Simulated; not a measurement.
# O6Si6Sb, a composed functional: a self-consistent calculation at fixed positions

Program: an electronic-structure code (development build), plane waves with its own PAW datasets. The cell is a known structure type with other elements put in, at an estimated volume. It was generated, and needn't be a real material.

## Input

Lengths are in Å, energies in eV and positions fractional. Keys for the starting density, mixing and convergence are left out.

```yaml
crystal:
  lattice:
    - [4.100008, 2.367144, 2.669721]
    - [-4.100008, 2.367144, 2.669721]
    - [0.0, -4.734279, 2.669721]
  atoms:
    - { symbol: O, position: [0.28648, 0.95303, 0.11821] }
    - { symbol: O, position: [0.11821, 0.28648, 0.95303] }
    - { symbol: O, position: [0.95303, 0.11821, 0.28648] }
    - { symbol: O, position: [0.71352, 0.04697, 0.88179] }
    - { symbol: O, position: [0.88179, 0.71352, 0.04697] }
    - { symbol: O, position: [0.04697, 0.88179, 0.71352] }
    - { symbol: Si, position: [0.15165, 0.28572, 0.57163] }
    - { symbol: Si, position: [0.57163, 0.15165, 0.28572] }
    - { symbol: Si, position: [0.28572, 0.57163, 0.15165] }
    - { symbol: Si, position: [0.84835, 0.71428, 0.42837] }
    - { symbol: Si, position: [0.42837, 0.84835, 0.71428] }
    - { symbol: Si, position: [0.71428, 0.42837, 0.84835] }
    - { symbol: Sb, position: [0.0, 0.0, 0.0] }
kpoints:
  mp_grid: { grid: [4, 4, 4], shift: [0.5, 0.5, 0.5] }
magnetization:
  spin_polarized: false
scf:
  occupations: { method: fermi_dirac, width: 0.0532 }
  lower_state_search: "off"
hamiltonian:
  pseudopotentials: { kind: paw }
  xc: { exchange: r2scan, correlation: pbe }
basis:
  ecutwfc: 500
```

## Result

- Free energy: -13723.0050 eV per cell, -1055.6158 eV per atom (its zero depends on the PAW datasets)
- Energy extrapolated to zero smearing: -13722.9906 eV per cell
- Valence electrons: 75
- k-points at the start of the run: 12
- Spin: not polarised

Electrons near each atom are the smooth valence density's integral over a sphere (radii in Å: O 0.95, Si 1.40, Sb 1.40). The spheres may overlap, only waves up to 11 Å⁻¹ are summed, and the values aren't ionic charges.

| Atom | Electrons |
|---|---|
| O 1 | 6.15 |
| O 2 | 6.15 |
| O 3 | 6.15 |
| O 4 | 6.15 |
| O 5 | 6.15 |
| O 6 | 6.15 |
| Si 7 | 3.45 |
| Si 8 | 3.45 |
| Si 9 | 3.45 |
| Si 10 | 3.45 |
| Si 11 | 3.45 |
| Si 12 | 3.45 |
| Sb 13 | 18.73 |

Long-wave Fourier components of the smooth valence density, as its integral over the cell times exp(-iG·r), in electrons:

| h k l | d, Å | Re | Im |
|---|---|---|---|
| 0 0 1 | 5.314 | 25.1 | 0.00 |
| 0 1 0 | 5.314 | 25.1 | 0.00 |
| 1 0 0 | 5.314 | 25.1 | 0.00 |
| 0 1 -1 | 4.100 | 14.4 | 0.00 |
| 1 0 -1 | 4.100 | 14.4 | 0.00 |
| 1 -1 0 | 4.100 | 14.4 | 0.00 |
| 0 1 1 | 3.488 | 10.0 | 0.00 |
| 1 0 1 | 3.488 | 10.0 | 0.00 |
| 1 1 0 | 3.488 | 10.0 | 0.00 |
| 1 1 -1 | 3.246 | 8.36 | 0.00 |
| 1 -1 1 | 3.246 | 8.36 | 0.00 |
| 1 -1 -1 | 3.246 | 8.36 | 0.00 |
| 1 1 1 | 2.670 | -3.43 | 0.00 |
| 0 0 2 | 2.657 | 7.49 | 0.00 |

This state isn't known to be the ground state.
